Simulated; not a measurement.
# Cs2Hg2Br6, PBE: a self-consistent calculation at fixed positions

Program: an electronic-structure code (development build), plane waves with its own PAW datasets. The cell is a slab in vacuum. It was generated, and needn't be a real material.

## Input

Lengths are in Å, energies in eV and positions fractional. Keys for the starting density, mixing and convergence are left out.

```yaml
crystal:
  lattice:
    - [5.761774, 0.0, 0.0]
    - [0.021886, -5.675172, 0.0]
    - [0.0, 0.0, 24.94443989]
  atoms:
    - { symbol: Cs, position: [0.033008, 0.941068, 0.44533997] }
    - { symbol: Cs, position: [0.076535, 0.887916, 0.67678718] }
    - { symbol: Hg, position: [0.500708, 0.476043, 0.32634243] }
    - { symbol: Hg, position: [0.552812, 0.422685, 0.55622912] }
    - { symbol: Br, position: [0.522746, 0.97641, 0.32321282] }
    - { symbol: Br, position: [0.55362, 0.915967, 0.55884903] }
    - { symbol: Br, position: [0.010986, 0.501974, 0.32461328] }
    - { symbol: Br, position: [0.04134, 0.417803, 0.55924821] }
    - { symbol: Br, position: [0.53317, 0.458017, 0.4455791] }
    - { symbol: Br, position: [0.573772, 0.37604, 0.67461218] }
kpoints:
  mp_grid: { grid: [3, 3, 1], shift: [0.0, 0.5, 0.0] }
magnetization:
  spin_polarized: false
scf:
  occupations: { method: fermi_dirac }
hamiltonian:
  pseudopotentials: { kind: paw }
  xc: pbe
basis:
  ecutwfc: 420
efield:
  axis: 3
  dipole_correction: true
  amplitude: 0.18
```

## Result

- Free energy: -55676.8799 eV per cell, -5567.6880 eV per atom (its zero depends on the PAW datasets)
- Energy extrapolated to zero smearing: -55676.8350 eV per cell
- Valence electrons: 100
- k-points at the start of the run: 5
- Spin: not polarised

Electrons near each atom are the smooth valence density's integral over a sphere (radii in Å: Cs 1.40, Hg 1.40, Br 1.40). The spheres may overlap, only waves up to 11 Å⁻¹ are summed, and the values aren't ionic charges.

| Atom | Electrons |
|---|---|
| Cs 1 | 6.67 |
| Cs 2 | 6.66 |
| Hg 3 | 18.35 |
| Hg 4 | 18.38 |
| Br 5 | 5.98 |
| Br 6 | 6.03 |
| Br 7 | 5.96 |
| Br 8 | 6.02 |
| Br 9 | 6.02 |
| Br 10 | 6.00 |

Long-wave Fourier components of the smooth valence density, as its integral over the cell times exp(-iG·r), in electrons:

| h k l | d, Å | Re | Im |
|---|---|---|---|
| 0 0 1 | 24.944 | -68.8 | -9.40 |
| 0 0 2 | 12.472 | 8.15 | 2.29 |
| 0 0 3 | 8.315 | 22.7 | 18.1 |
| 0 0 4 | 6.236 | -6.69 | -32.3 |
| 1 0 0 | 5.762 | -32.0 | 5.97 |
| 0 1 0 | 5.675 | -30.8 | -8.71 |
| 1 0 1 | 5.614 | 20.6 | 4.18 |
| 1 0 -1 | 5.614 | 23.4 | -15.2 |
| 0 1 1 | 5.534 | 22.7 | 17.5 |
| 0 1 -1 | 5.534 | 19.7 | -2.69 |
| 1 0 2 | 5.231 | 1.08 | 0.99 |
| 1 0 -2 | 5.231 | -5.48 | 7.60 |
| 0 1 2 | 5.166 | -6.16 | -8.60 |
| 0 1 -2 | 5.166 | 2.12 | -0.27 |

This state isn't known to be the ground state.
